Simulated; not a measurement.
# O4Cl2Cd2Bi2F, r2SCAN: a self-consistent calculation at fixed positions

Program: an electronic-structure code (development build), plane waves with its own PAW datasets. The cell is a crystal's, with a point defect. It was generated, and needn't be a real material.

## Input

Lengths are in Å, energies in eV and positions fractional. Keys for the starting density, mixing and convergence are left out.

```yaml
crystal:
  lattice:
    - [7.967917, 0.147755, -0.018289]
    - [0.080611, 4.228433, -0.050129]
    - [-1.286039, -0.095478, 6.017762]
  atoms:
    - { symbol: O, position: [0.877222, 0.253198, 0.526821] }
    - { symbol: O, position: [0.134015, 0.779597, 0.446205] }
    - { symbol: O, position: [0.391181, 0.267577, 0.514377] }
    - { symbol: O, position: [0.648574, 0.81281, 0.451998] }
    - { symbol: Cl, position: [0.83865, 0.76128, 0.031007] }
    - { symbol: Cl, position: [0.184197, 0.267708, 0.93596] }
    - { symbol: Cd, position: [0.918538, 0.675017, 0.602083] }
    - { symbol: Cd, position: [0.069482, 0.261, 0.350774] }
    - { symbol: Bi, position: [0.622468, 0.282687, 0.328984] }
    - { symbol: Bi, position: [0.374842, 0.706453, 0.697629] }
    - { symbol: F, position: [0.581726, 0.209985, 0.793064] }
kpoints:
  mp_grid: { grid: [3, 4, 3], shift: [0.5, 0.5, 0.0] }
magnetization:
  spin_polarized: false
scf:
  occupations: { method: fermi_dirac }
hamiltonian:
  pseudopotentials: { kind: paw }
  xc: r2scan
total_charge: -2
basis:
  ecutwfc: 500
```

## Result

- Free energy: -46590.2990 eV per cell, -4235.4817 eV per atom (its zero depends on the PAW datasets)
- Energy extrapolated to zero smearing: -46590.2559 eV per cell
- Valence electrons: 117
- k-points at the start of the run: 18
- Spin: not polarised

Electrons near each atom are the smooth valence density's integral over a sphere (radii in Å: O 0.95, Cl 1.28, Cd 1.40, Bi 1.40, F 0.96). The spheres may overlap, only waves up to 11 Å⁻¹ are summed, and the values aren't ionic charges.

| Atom | Electrons |
|---|---|
| O 1 | 5.88 |
| O 2 | 5.72 |
| O 3 | 5.66 |
| O 4 | 5.71 |
| Cl 5 | 6.25 |
| Cl 6 | 6.27 |
| Cd 7 | 19.22 |
| Cd 8 | 18.89 |
| Bi 9 | 12.82 |
| Bi 10 | 12.77 |
| F 11 | 6.72 |

Long-wave Fourier components of the smooth valence density, as its integral over the cell times exp(-iG·r), in electrons:

| h k l | d, Å | Re | Im |
|---|---|---|---|
| 1 0 0 | 7.785 | 14.1 | 4.74 |
| 0 0 1 | 6.013 | -43.4 | 2.73 |
| 1 0 -1 | 5.333 | -14.5 | 5.85 |
| 1 0 1 | 4.338 | -8.39 | -12.0 |
| 0 1 0 | 4.225 | -9.55 | -8.32 |
| 2 0 0 | 3.893 | 15.3 | -3.03 |
| 1 1 0 | 3.764 | -10.2 | 5.05 |
| 1 -1 0 | 3.665 | -0.48 | -4.59 |
| 2 0 -1 | 3.635 | 16.1 | -2.68 |
| 0 1 -1 | 3.496 | 29.2 | 2.54 |
| 0 1 1 | 3.419 | -17.3 | -4.43 |
| 1 1 -1 | 3.383 | 11.7 | 0.85 |
| 1 -1 -1 | 3.245 | -2.50 | 10.1 |
| 1 1 1 | 3.028 | -8.03 | 1.36 |

This state isn't known to be the ground state.
